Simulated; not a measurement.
# Ca6Ge2O2, a composed functional: a self-consistent calculation at fixed positions

Program: an electronic-structure code (development build), plane waves with its own PAW datasets. The cell is a slab in vacuum. It was generated, and needn't be a real material.

## Input

Lengths are in Å, energies in eV and positions fractional. Keys for the starting density, mixing and convergence are left out.

```yaml
crystal:
  lattice:
    - [6.661335, 0.0, 0.0]
    - [-3.291134, 5.771036, 0.0]
    - [0.0, 0.0, 21.50943702]
  atoms:
    - { symbol: Ca, position: [0.942152, 0.94297, 0.58090221] }
    - { symbol: Ca, position: [0.678229, 0.380047, 0.44526892] }
    - { symbol: Ca, position: [0.96669, 0.494223, 0.60482462] }
    - { symbol: Ca, position: [0.373942, 0.966267, 0.59998106] }
    - { symbol: Ca, position: [0.624321, 0.867641, 0.45115996] }
    - { symbol: Ca, position: [0.152018, 0.340704, 0.45708963] }
    - { symbol: Ge, position: [0.417014, 0.504965, 0.58334027] }
    - { symbol: Ge, position: [0.116711, 0.852921, 0.44292099] }
    - { symbol: O, position: [0.828135, 0.219554, 0.53199097] }
    - { symbol: O, position: [0.509582, 0.600242, 0.39517538] }
kpoints:
  mp_grid: { grid: [3, 3, 1], shift: [0.0, 0.5, 0.0] }
magnetization:
  spin_polarized: false
scf:
  occupations: { method: methfessel_paxton, width: 0.0672 }
  lower_state_search: "off"
hamiltonian:
  pseudopotentials: { kind: paw }
  xc: { exchange: { pbe: 0.42, rpw86: 0.58 }, correlation: pbe }
efield:
  axis: 3
  dipole_correction: true
  amplitude: 0.267
basis:
  ecutwfc: 420
```

## Result

- Free energy: -20737.2090 eV per cell, -2073.7209 eV per atom (its zero depends on the PAW datasets)
- Energy extrapolated to zero smearing: -20737.2067 eV per cell
- Valence electrons: 100
- k-points at the start of the run: 5
- Spin: not polarised

Electrons near each atom are the smooth valence density's integral over a sphere (radii in Å: Ca 1.40, Ge 1.40, O 0.95). The spheres may overlap, only waves up to 11 Å⁻¹ are summed, and the values aren't ionic charges.

| Atom | Electrons |
|---|---|
| Ca 1 | 8.48 |
| Ca 2 | 8.42 |
| Ca 3 | 8.55 |
| Ca 4 | 8.44 |
| Ca 5 | 8.80 |
| Ca 6 | 8.46 |
| Ge 7 | 12.75 |
| Ge 8 | 12.69 |
| O 9 | 5.57 |
| O 10 | 5.58 |

Long-wave Fourier components of the smooth valence density, as its integral over the cell times exp(-iG·r), in electrons:

| h k l | d, Å | Re | Im |
|---|---|---|---|
| 0 0 1 | 21.509 | -88.1 | 7.12 |
| 0 0 2 | 10.755 | 57.1 | -9.12 |
| 0 0 3 | 7.170 | -18.9 | 4.00 |
| 1 0 0 | 5.787 | 0.39 | -4.44 |
| 0 1 0 | 5.771 | -6.24 | 6.54 |
| 1 -1 0 | 5.752 | 4.79 | 2.86 |
| 1 0 1 | 5.588 | 1.47 | 5.40 |
| 1 0 -1 | 5.588 | -4.00 | 0.97 |
| 0 1 1 | 5.574 | 7.04 | -5.79 |
| 0 1 -1 | 5.574 | 1.91 | -3.71 |
| 1 -1 1 | 5.557 | -5.47 | -6.00 |
| 1 -1 -1 | 5.557 | -2.98 | 0.13 |
| 0 0 4 | 5.377 | -14.2 | 6.45 |
| 1 0 2 | 5.096 | -0.48 | -2.78 |

This state isn't known to be the ground state.
